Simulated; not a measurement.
# Co2Bi4Hg, LDA with spin-orbit coupling: a self-consistent calculation at fixed positions

Program: an electronic-structure code (development build), plane waves with its own PAW datasets. The cell is a crystal's, with a point defect. It was generated, and needn't be a real material.

## Input

Lengths are in Å, energies in eV and positions fractional. Keys for the starting density, mixing and convergence are left out.

```yaml
crystal:
  lattice:
    - [-0.02194, 4.301055, -0.014091]
    - [6.824513, -2.185293, -0.012398]
    - [1.134473, 0.013164, -5.736244]
  atoms:
    - { symbol: Co, position: [0.179576, 0.452291, 0.636646] }
    - { symbol: Co, position: [0.785399, 0.535484, 0.376406] }
    - { symbol: Bi, position: [0.462689, 0.809934, 0.294845] }
    - { symbol: Bi, position: [0.586924, 0.204343, 0.624882] }
    - { symbol: Bi, position: [0.163639, 0.318399, 0.175967] }
    - { symbol: Bi, position: [0.792072, 0.691921, 0.801729] }
    - { symbol: Hg, position: [0.952399, 0.01148, 0.990892] }
kpoints:
  mp_grid: { grid: [5, 3, 3], shift: [0.0, 0.5, 0.0] }
magnetization:
  noncollinear: true
  spin_orbit: true
scf:
  occupations: { method: fermi_dirac, width: 0.0147 }
hamiltonian:
  pseudopotentials: { kind: paw_fr }
  xc: lda
basis:
  ecutwfc: 420
```

## Result

- Free energy: -72186.8525 eV per cell, -10312.4075 eV per atom (its zero depends on the PAW datasets)
- Energy extrapolated to zero smearing: -72186.8491 eV per cell
- Valence electrons: 114
- k-points at the start of the run: 23
- Spin: spinor wavefunctions, with every site's spin moment under 0.01 μB

Electrons near each atom are the smooth valence density's integral over a sphere (radii in Å: Co 1.39, Bi 1.40, Hg 1.40). The spheres may overlap, only waves up to 11 Å⁻¹ are summed, and the values aren't ionic charges.

| Atom | Electrons |
|---|---|
| Co 1 | 16.51 |
| Co 2 | 16.66 |
| Bi 3 | 12.97 |
| Bi 4 | 13.01 |
| Bi 5 | 12.94 |
| Bi 6 | 12.90 |
| Hg 7 | 18.92 |

Long-wave Fourier components of the smooth valence density, as its integral over the cell times exp(-iG·r), in electrons:

| h k l | d, Å | Re | Im |
|---|---|---|---|
| 0 1 0 | 6.680 | -14.4 | -2.52 |
| 0 0 1 | 5.733 | -6.64 | -0.58 |
| 0 1 1 | 4.848 | 33.6 | 1.88 |
| 1 -1 0 | 4.107 | 12.8 | 9.35 |
| 1 0 0 | 4.080 | 13.0 | 9.59 |
| 0 1 -1 | 3.980 | 23.5 | 3.48 |
| 1 0 1 | 3.434 | 15.7 | 3.32 |
| 1 -1 -1 | 3.428 | 21.6 | 7.91 |
| 0 2 0 | 3.340 | 10.3 | 1.89 |
| 1 -1 1 | 3.256 | 26.5 | 11.2 |
| 1 0 -1 | 3.225 | 18.7 | -4.67 |
| 0 2 1 | 3.170 | 10.1 | 0.51 |
| 1 -2 0 | 3.111 | -0.12 | 1.73 |
| 1 1 0 | 3.076 | -17.0 | -1.22 |

A later search on this cell and these settings reached a lower state, so the state above isn't the ground state.
